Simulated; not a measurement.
# CsFe2Au2, PBEsol: a self-consistent calculation at fixed positions

Program: an electronic-structure code (development build), plane waves with its own PAW datasets. The cell is a known structure type with other elements put in, then strained and with its atoms displaced. It was generated, and needn't be a real material.

## Input

Lengths are in Å, energies in eV and positions fractional. Keys for the starting density, mixing and convergence are left out.

```yaml
crystal:
  lattice:
    - [-0.076126, 3.962859, 0.046511]
    - [3.808017, -0.076126, 0.002983]
    - [1.860512, 1.858659, -7.2297]
  atoms:
    - { symbol: Cs, position: [0.008893, 0.991501, 0.009432] }
    - { symbol: Fe, position: [0.791415, 0.362496, 0.46667], spin: 4, spin_axis: [1.0, 0.0, 0.0] }
    - { symbol: Fe, position: [0.232573, 0.742688, 0.511556], spin: 4, spin_axis: [-0.5, 0.86602, 0.0] }
    - { symbol: Au, position: [0.376326, 0.377102, 0.282486] }
    - { symbol: Au, position: [0.619555, 0.615158, 0.759677] }
kpoints:
  mp_grid: { grid: [5, 5, 3], shift: [0.5, 0.0, 0.0] }
magnetization:
  noncollinear: true
  spin_orbit: false
scf:
  occupations: { method: gaussian, width: 0.0581 }
hamiltonian:
  pseudopotentials: { kind: paw }
  xc: pbesol
basis:
  ecutwfc: 420
```

## Result

- Free energy: -40494.4373 eV per cell, -8098.8875 eV per atom (its zero depends on the PAW datasets)
- Energy extrapolated to zero smearing: -40494.4334 eV per cell
- Valence electrons: 79
- k-points at the start of the run: 38
- Spin: spinor wavefunctions
- Total spin moment of the cell: about (2.8, 5.0, 0.0) μB

Electrons near each atom are the smooth valence density's integral over a sphere (radii in Å: Cs 1.40, Fe 1.40, Au 1.40). The spheres may overlap, only waves up to 11 Å⁻¹ are summed, and the values aren't ionic charges. The spin moments are the program's own, under a smooth weight round each atom that overlaps its neighbours', so an atom can show some of a neighbour's spin and they needn't add up to the total.

| Atom | Electrons | Spin moment (x, y, z), μB |
|---|---|---|
| Cs 1 | 6.73 | -0.01, -0.01, 0.00 |
| Fe 2 | 15.63 | 1.27, 2.33, 0.00 |
| Fe 3 | 15.50 | 1.30, 2.39, 0.00 |
| Au 4 | 18.05 | 0.07, 0.13, 0.00 |
| Au 5 | 17.85 | 0.03, 0.06, 0.00 |

Long-wave Fourier components of the smooth valence density, as its integral over the cell times exp(-iG·r), in electrons:

| h k l | d, Å | Re | Im |
|---|---|---|---|
| 0 0 1 | 7.253 | -24.8 | -2.12 |
| 1 0 0 | 3.843 | -11.0 | -0.83 |
| 1 0 1 | 3.797 | -14.4 | 1.59 |
| 0 1 0 | 3.683 | -24.6 | 2.76 |
| 0 1 1 | 3.679 | -7.01 | 0.25 |
| 0 0 2 | 3.627 | 2.02 | 9.85 |
| 1 0 -1 | 3.099 | 13.4 | 3.71 |
| 1 0 2 | 3.029 | 19.4 | -5.47 |
| 0 1 -1 | 2.994 | 30.2 | -1.37 |
| 0 1 2 | 2.987 | 19.3 | -4.34 |
| 1 -1 0 | 2.799 | 3.74 | -5.92 |
| 1 1 1 | 2.692 | 4.84 | 4.27 |
| 1 -1 -1 | 2.625 | 20.9 | 3.48 |
| 1 -1 1 | 2.599 | 19.6 | 6.09 |

This state isn't known to be the ground state.
